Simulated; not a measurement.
# Ag2Pt2Cl2Pb4, PBE: a self-consistent calculation at fixed positions

Program: an electronic-structure code (development build), plane waves with its own PAW datasets. The cell is a known structure type with other elements put in, then strained and with its atoms displaced. It was generated, and needn't be a real material.

## Input

Lengths are in Å, energies in eV and positions fractional. Keys for the starting density, mixing and convergence are left out.

```yaml
crystal:
  lattice:
    - [-6.385085, 0.046585, 0.031015]
    - [0.046381, -6.07015, 0.021979]
    - [-0.057001, 3.01101, 6.579825]
  atoms:
    - { symbol: Ag, position: [0.504637, 0.249315, 0.500363] }
    - { symbol: Ag, position: [0.512392, 0.741676, 0.512093] }
    - { symbol: Pt, position: [0.982343, 0.246873, 0.499254] }
    - { symbol: Pt, position: [0.997819, 0.743633, 0.502327] }
    - { symbol: Cl, position: [0.791105, 0.245796, 0.995704] }
    - { symbol: Cl, position: [0.213591, 0.777394, 0.996113] }
    - { symbol: Pb, position: [0.768921, 0.886457, 0.305273] }
    - { symbol: Pb, position: [0.228301, 0.40109, 0.299456] }
    - { symbol: Pb, position: [0.77263, 0.612022, 0.724773] }
    - { symbol: Pb, position: [0.214126, 0.09822, 0.683629] }
kpoints:
  mp_grid: { grid: [3, 3, 3], shift: [0.5, 0.5, 0.5] }
magnetization:
  spin_polarized: false
scf:
  occupations: { method: fermi_dirac }
  lower_state_search: "off"
hamiltonian:
  pseudopotentials: { kind: paw }
  xc: pbe
basis:
  ecutwfc: 420
```

## Result

- Free energy: -90007.8886 eV per cell, -9000.7889 eV per atom (its zero depends on the PAW datasets)
- Energy extrapolated to zero smearing: -90007.8360 eV per cell
- Valence electrons: 144
- k-points at the start of the run: 14
- Spin: not polarised

Electrons near each atom are the smooth valence density's integral over a sphere (radii in Å: Ag 1.40, Pt 1.40, Cl 1.28, Pb 1.40). The spheres may overlap, only waves up to 11 Å⁻¹ are summed, and the values aren't ionic charges.

| Atom | Electrons |
|---|---|
| Ag 1 | 18.23 |
| Ag 2 | 18.26 |
| Pt 3 | 17.41 |
| Pt 4 | 17.46 |
| Cl 5 | 6.11 |
| Cl 6 | 6.11 |
| Pb 7 | 12.36 |
| Pb 8 | 12.26 |
| Pb 9 | 12.26 |
| Pb 10 | 12.37 |

Long-wave Fourier components of the smooth valence density, as its integral over the cell times exp(-iG·r), in electrons:

| h k l | d, Å | Re | Im |
|---|---|---|---|
| 0 0 1 | 6.590 | -68.6 | 1.93 |
| 1 0 0 | 6.384 | 7.86 | 3.99 |
| 0 1 0 | 5.529 | 0.01 | 1.47 |
| 0 1 -1 | 5.498 | 1.84 | 0.41 |
| 1 0 1 | 4.609 | 2.12 | -1.35 |
| 1 0 -1 | 4.563 | 4.26 | -1.45 |
| 1 -1 1 | 4.203 | 10.8 | -0.71 |
| 1 -1 0 | 4.199 | 14.7 | -0.28 |
| 1 1 0 | 4.160 | -12.2 | -1.07 |
| 1 1 -1 | 4.130 | -14.3 | -2.34 |
| 0 1 1 | 3.572 | -1.78 | 1.24 |
| 0 1 -2 | 3.547 | 2.30 | 0.48 |
| 0 0 2 | 3.295 | 32.1 | -0.53 |
| 2 0 0 | 3.192 | 11.9 | -1.28 |

This state isn't known to be the ground state.
